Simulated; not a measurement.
# CdCuNa2Te2, PBE: a self-consistent calculation at fixed positions

Program: an electronic-structure code (development build), plane waves with its own PAW datasets. The cell is a crystal's, with a point defect. It was generated, and needn't be a real material.

## Input

Lengths are in Å, energies in eV and positions fractional. Keys for the starting density, mixing and convergence are left out.

```yaml
crystal:
  lattice:
    - [4.432773, 0.088312, -0.069174]
    - [0.088312, 4.257268, -0.046506]
    - [-0.112289, -0.075493, 7.37692]
  atoms:
    - { symbol: Cd, position: [0.755593, 0.247007, 0.489255] }
    - { symbol: Cu, position: [0.247913, 0.758965, 0.503039] }
    - { symbol: Na, position: [0.24122, 0.271896, 0.169976] }
    - { symbol: Na, position: [0.744188, 0.754066, 0.833855] }
    - { symbol: Te, position: [0.278731, 0.230144, 0.719295] }
    - { symbol: Te, position: [0.757159, 0.747282, 0.275138] }
kpoints:
  mp_grid: { grid: [4, 4, 3], shift: [0.5, 0.5, 0.0] }
magnetization:
  spin_polarized: false
scf:
  occupations: { method: fermi_dirac }
  lower_state_search: "off"
hamiltonian:
  pseudopotentials: { kind: paw }
  xc: pbe
basis:
  ecutwfc: 420
```

## Result

- Free energy: -31813.4605 eV per cell, -5302.2434 eV per atom (its zero depends on the PAW datasets)
- Energy extrapolated to zero smearing: -31813.4179 eV per cell
- Valence electrons: 89
- k-points at the start of the run: 24
- Spin: not polarised

Electrons near each atom are the smooth valence density's integral over a sphere (radii in Å: Cd 1.40, Cu 1.40, Na 1.40, Te 1.40). The spheres may overlap, only waves up to 11 Å⁻¹ are summed, and the values aren't ionic charges.

| Atom | Electrons |
|---|---|
| Cd 1 | 18.99 |
| Cu 2 | 18.49 |
| Na 3 | 8.31 |
| Na 4 | 8.30 |
| Te 5 | 14.25 |
| Te 6 | 14.26 |

Long-wave Fourier components of the smooth valence density, as its integral over the cell times exp(-iG·r), in electrons:

| h k l | d, Å | Re | Im |
|---|---|---|---|
| 0 0 1 | 7.373 | -33.3 | -1.08 |
| 1 0 0 | 4.428 | -0.71 | -0.11 |
| 0 1 0 | 4.254 | 1.70 | 0.50 |
| 1 0 -1 | 3.848 | -11.2 | 4.26 |
| 1 0 1 | 3.747 | 10.2 | -1.89 |
| 0 1 -1 | 3.717 | -9.75 | -2.68 |
| 0 0 2 | 3.687 | 2.73 | 0.88 |
| 0 1 1 | 3.653 | 6.05 | 2.39 |
| 1 1 0 | 3.131 | -4.26 | 0.42 |
| 1 -1 0 | 3.008 | 3.48 | -2.03 |
| 1 1 -1 | 2.921 | -31.1 | 1.41 |
| 1 0 -2 | 2.876 | 21.3 | -1.69 |
| 1 1 1 | 2.845 | -30.1 | 0.45 |
| 0 1 -2 | 2.814 | 15.3 | 0.87 |

This state isn't known to be the ground state.
